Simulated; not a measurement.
# Ga4Gd2, PBE: a self-consistent calculation at fixed positions

Program: an electronic-structure code (development build), plane waves with its own PAW datasets. The cell is a known structure type with other elements put in, then strained and with its atoms displaced. It was generated, and needn't be a real material.

## Input

Lengths are in Å, energies in eV and positions fractional. Keys for the starting density, mixing and convergence are left out.

```yaml
crystal:
  lattice:
    - [-2.218983, 3.678404, 3.629]
    - [4.649621, 0.021815, 0.107001]
    - [2.254803, 3.845535, -3.774202]
  atoms:
    - { symbol: Ga, position: [0.216361, 0.189151, 0.875282] }
    - { symbol: Ga, position: [0.581157, 0.189917, 0.285169] }
    - { symbol: Ga, position: [0.804872, 0.868124, 0.084256] }
    - { symbol: Ga, position: [0.422471, 0.803436, 0.752145] }
    - { symbol: Gd, position: [0.791852, 0.525777, 0.720094] }
    - { symbol: Gd, position: [0.26421, 0.503629, 0.258038] }
kpoints:
  mp_grid: { grid: [4, 5, 4], shift: [0.0, 0.0, 0.5] }
magnetization:
  spin_polarized: true
scf:
  occupations: { method: gaussian, width: 0.0857 }
hamiltonian:
  pseudopotentials: { kind: paw }
  xc: pbe
basis:
  ecutwfc: 420
```

## Result

- Free energy: -33799.1224 eV per cell, -5633.1871 eV per atom (its zero depends on the PAW datasets)
- Energy extrapolated to zero smearing: -33799.1142 eV per cell
- Valence electrons: 88
- k-points at the start of the run: 40
- Spin: collinear
- Total spin moment of the cell: about 14.7 μB

Electrons near each atom are the smooth valence density's integral over a sphere (radii in Å: Ga 1.40, Gd 1.40). The spheres may overlap, only waves up to 11 Å⁻¹ are summed, and the values aren't ionic charges. The spin moments are the program's own, from other spheres that don't overlap.

| Atom | Electrons | Spin moment, μB |
|---|---|---|
| Ga 1 | 12.16 | -0.01 |
| Ga 2 | 12.06 | -0.01 |
| Ga 3 | 12.12 | -0.01 |
| Ga 4 | 12.17 | -0.01 |
| Gd 5 | 15.74 | 7.01 |
| Gd 6 | 15.78 | 6.95 |

Long-wave Fourier components of the smooth valence density, as its integral over the cell times exp(-iG·r), in electrons:

| h k l | d, Å | Re | Im |
|---|---|---|---|
| 0 0 1 | 5.417 | 12.1 | 2.32 |
| 1 0 0 | 5.210 | -11.2 | -0.66 |
| 0 1 0 | 4.035 | -7.27 | 0.51 |
| 0 1 1 | 3.971 | 0.71 | 0.91 |
| 1 -1 0 | 3.933 | 3.74 | 2.82 |
| 1 -1 -1 | 3.869 | 2.56 | 4.90 |
| 1 0 1 | 3.760 | 3.28 | 2.17 |
| 1 0 -1 | 3.750 | 8.27 | -5.28 |
| 0 1 -1 | 2.799 | 17.5 | 2.09 |
| 1 -1 1 | 2.767 | 24.9 | 5.03 |
| 1 1 0 | 2.753 | -11.6 | 3.63 |
| 0 1 2 | 2.736 | 32.6 | 2.60 |
| 1 1 1 | 2.735 | 34.0 | -5.40 |
| 0 0 2 | 2.708 | -30.3 | 2.47 |

This state isn't known to be the ground state.
